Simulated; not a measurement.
# In4Cl8Cd2, LDA: a self-consistent calculation at fixed positions

Program: an electronic-structure code (development build), plane waves with its own PAW datasets. The cell is a slab in vacuum. It was generated, and needn't be a real material.

## Input

Lengths are in Å, energies in eV and positions fractional. Keys for the starting density, mixing and convergence are left out.

```yaml
crystal:
  lattice:
    - [7.731707, 0.0, 0.0]
    - [4.013955, -6.642127, 0.0]
    - [0.0, 0.0, 21.85317402]
  atoms:
    - { symbol: In, position: [0.878186, 0.943408, 0.60937547] }
    - { symbol: In, position: [0.876204, 0.445242, 0.61104048] }
    - { symbol: In, position: [0.746484, 0.752363, 0.46404739] }
    - { symbol: In, position: [0.379971, 0.941525, 0.60931352] }
    - { symbol: Cl, position: [0.913129, 0.898666, 0.39893695] }
    - { symbol: Cl, position: [0.57885, 0.073714, 0.54250919] }
    - { symbol: Cl, position: [0.046159, 0.114161, 0.5522803] }
    - { symbol: Cl, position: [0.034101, 0.609166, 0.54083636] }
    - { symbol: Cl, position: [0.919822, 0.443625, 0.39397921] }
    - { symbol: Cl, position: [0.583078, 0.612491, 0.54251641] }
    - { symbol: Cl, position: [0.438681, 0.911788, 0.39705779] }
    - { symbol: Cl, position: [0.410125, 0.414867, 0.38895952] }
    - { symbol: Cd, position: [0.081099, 0.092232, 0.43344801] }
    - { symbol: Cd, position: [0.402044, 0.429097, 0.50349694] }
kpoints:
  mp_grid: { grid: [3, 3, 1], shift: [0.5, 0.0, 0.0] }
magnetization:
  spin_polarized: false
scf:
  occupations: { method: methfessel_paxton, width: 0.0767 }
  lower_state_search: "off"
hamiltonian:
  pseudopotentials: { kind: paw }
  xc: lda
efield:
  axis: 3
  dipole_correction: true
  amplitude: 0.207
basis:
  ecutwfc: 420
```

## Result

- Free energy: -46422.6974 eV per cell, -3315.9070 eV per atom (its zero depends on the PAW datasets)
- Energy extrapolated to zero smearing: -46422.6955 eV per cell
- Valence electrons: 148
- k-points at the start of the run: 5
- Spin: not polarised

Electrons near each atom are the smooth valence density's integral over a sphere (radii in Å: In 1.40, Cl 1.28, Cd 1.40). The spheres may overlap, only waves up to 11 Å⁻¹ are summed, and the values aren't ionic charges.

| Atom | Electrons |
|---|---|
| In 1 | 11.46 |
| In 2 | 11.49 |
| In 3 | 11.53 |
| In 4 | 11.42 |
| Cl 5 | 6.15 |
| Cl 6 | 6.29 |
| Cl 7 | 6.29 |
| Cl 8 | 6.26 |
| Cl 9 | 6.16 |
| Cl 10 | 6.28 |
| Cl 11 | 6.17 |
| Cl 12 | 6.09 |
| Cd 13 | 18.66 |
| Cd 14 | 18.72 |

Long-wave Fourier components of the smooth valence density, as its integral over the cell times exp(-iG·r), in electrons:

| h k l | d, Å | Re | Im |
|---|---|---|---|
| 0 0 1 | 21.853 | -128 | 4.42 |
| 0 0 2 | 10.927 | 78.9 | -5.46 |
| 0 0 3 | 7.284 | -22.6 | 2.25 |
| 1 1 0 | 6.747 | -3.48 | -9.90 |
| 0 1 0 | 6.642 | 9.07 | 0.45 |
| 1 0 0 | 6.617 | 9.46 | 3.46 |
| 1 1 1 | 6.447 | 3.63 | 3.62 |
| 1 1 -1 | 6.447 | 0.76 | 9.04 |
| 0 1 1 | 6.355 | -8.97 | 1.57 |
| 0 1 -1 | 6.355 | -2.51 | -1.38 |
| 1 0 1 | 6.333 | -12.7 | -2.36 |
| 1 0 -1 | 6.333 | 0.20 | -1.35 |
| 1 1 2 | 5.741 | 0.77 | 6.82 |
| 1 1 -2 | 5.741 | 0.97 | -1.12 |

This state isn't known to be the ground state.
